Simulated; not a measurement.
# RuLuBa2O6, PBEsol +U with spin-orbit coupling: a self-consistent calculation at fixed positions

Program: an electronic-structure code (development build), plane waves with its own PAW datasets. The cell is a known structure type with other elements put in, at an estimated volume. It was generated, and needn't be a real material.

## Input

Lengths are in Å, energies in eV and positions fractional. Keys for the starting density, mixing and convergence are left out.

```yaml
crystal:
  lattice:
    - [0.0, 4.19714395, 4.19714395]
    - [4.19714395, 0.0, 4.19714395]
    - [4.19714395, 4.19714395, 0.0]
  atoms:
    - { symbol: Ru, position: [0.0, 0.0, 0.0] }
    - { symbol: Lu, position: [0.5, 0.5, 0.5] }
    - { symbol: Ba, position: [0.25, 0.25, 0.25] }
    - { symbol: Ba, position: [0.75, 0.75, 0.75] }
    - { symbol: O, position: [0.762082982, 0.237917018, 0.237917018] }
    - { symbol: O, position: [0.237917018, 0.762082982, 0.762082982] }
    - { symbol: O, position: [0.237917018, 0.762082982, 0.237917018] }
    - { symbol: O, position: [0.762082982, 0.237917018, 0.762082982] }
    - { symbol: O, position: [0.237917018, 0.237917018, 0.762082982] }
    - { symbol: O, position: [0.762082982, 0.762082982, 0.237917018] }
kpoints:
  mp_grid: { grid: [4, 4, 4], shift: [0.0, 0.0, 0.0] }
magnetization:
  noncollinear: true
  spin_orbit: true
scf:
  occupations: { method: fermi_dirac, width: 0.095 }
hamiltonian:
  pseudopotentials: { kind: paw_fr }
  xc: pbesol
  hubbard:
    projectors: all-electron-ortho-atomic
    sites: [{ species: Ru, l: d, u_eff: 1.31 }]
basis:
  ecutwfc: 420
```

## Result

- Free energy: -35554.2486 eV per cell, -3555.4249 eV per atom (its zero depends on the PAW datasets)
- Energy extrapolated to zero smearing: -35554.1522 eV per cell
- Valence electrons: 97
- k-points at the start of the run: 8
- Spin: spinor wavefunctions, with every site's spin moment under 0.01 μB

Electrons near each atom are the smooth valence density's integral over a sphere (radii in Å: Ru 1.40, Lu 1.40, Ba 1.40, O 0.95). The spheres may overlap, only waves up to 11 Å⁻¹ are summed, and the values aren't ionic charges.

| Atom | Electrons |
|---|---|
| Ru 1 | 15.61 |
| Lu 2 | 23.23 |
| Ba 3 | 7.34 |
| Ba 4 | 7.34 |
| O 5 | 5.63 |
| O 6 | 5.63 |
| O 7 | 5.63 |
| O 8 | 5.63 |
| O 9 | 5.63 |
| O 10 | 5.63 |

Eigenvalues of the Hubbard occupation matrices (spin and orbital together):

- Ru 1 4d: 0.46 0.46 0.46 0.46 0.56 0.56 0.82 0.82 0.82 0.82

Long-wave Fourier components of the smooth valence density, as its integral over the cell times exp(-iG·r), in electrons:

| h k l | d, Å | Re | Im |
|---|---|---|---|
| 0 0 1 | 4.846 | -5.89 | 0.00 |
| 0 1 0 | 4.846 | -5.89 | 0.00 |
| 1 0 0 | 4.846 | -5.89 | 0.00 |
| 1 1 1 | 4.846 | -5.89 | 0.00 |
| 0 1 1 | 4.197 | 31.6 | 0.00 |
| 1 0 1 | 4.197 | 31.6 | 0.00 |
| 1 1 0 | 4.197 | 31.6 | 0.00 |
| 0 1 -1 | 2.968 | 24.4 | 0.00 |
| 1 0 -1 | 2.968 | 24.4 | 0.00 |
| 1 1 2 | 2.968 | 24.4 | 0.00 |
| 1 2 1 | 2.968 | 24.4 | 0.00 |
| 1 -1 0 | 2.968 | 24.4 | 0.00 |
| 2 1 1 | 2.968 | 24.4 | 0.00 |
| 0 1 2 | 2.531 | -8.08 | 0.00 |

A later search on this cell and these settings reached a state 40 meV per atom lower, so the state above isn't the ground state.
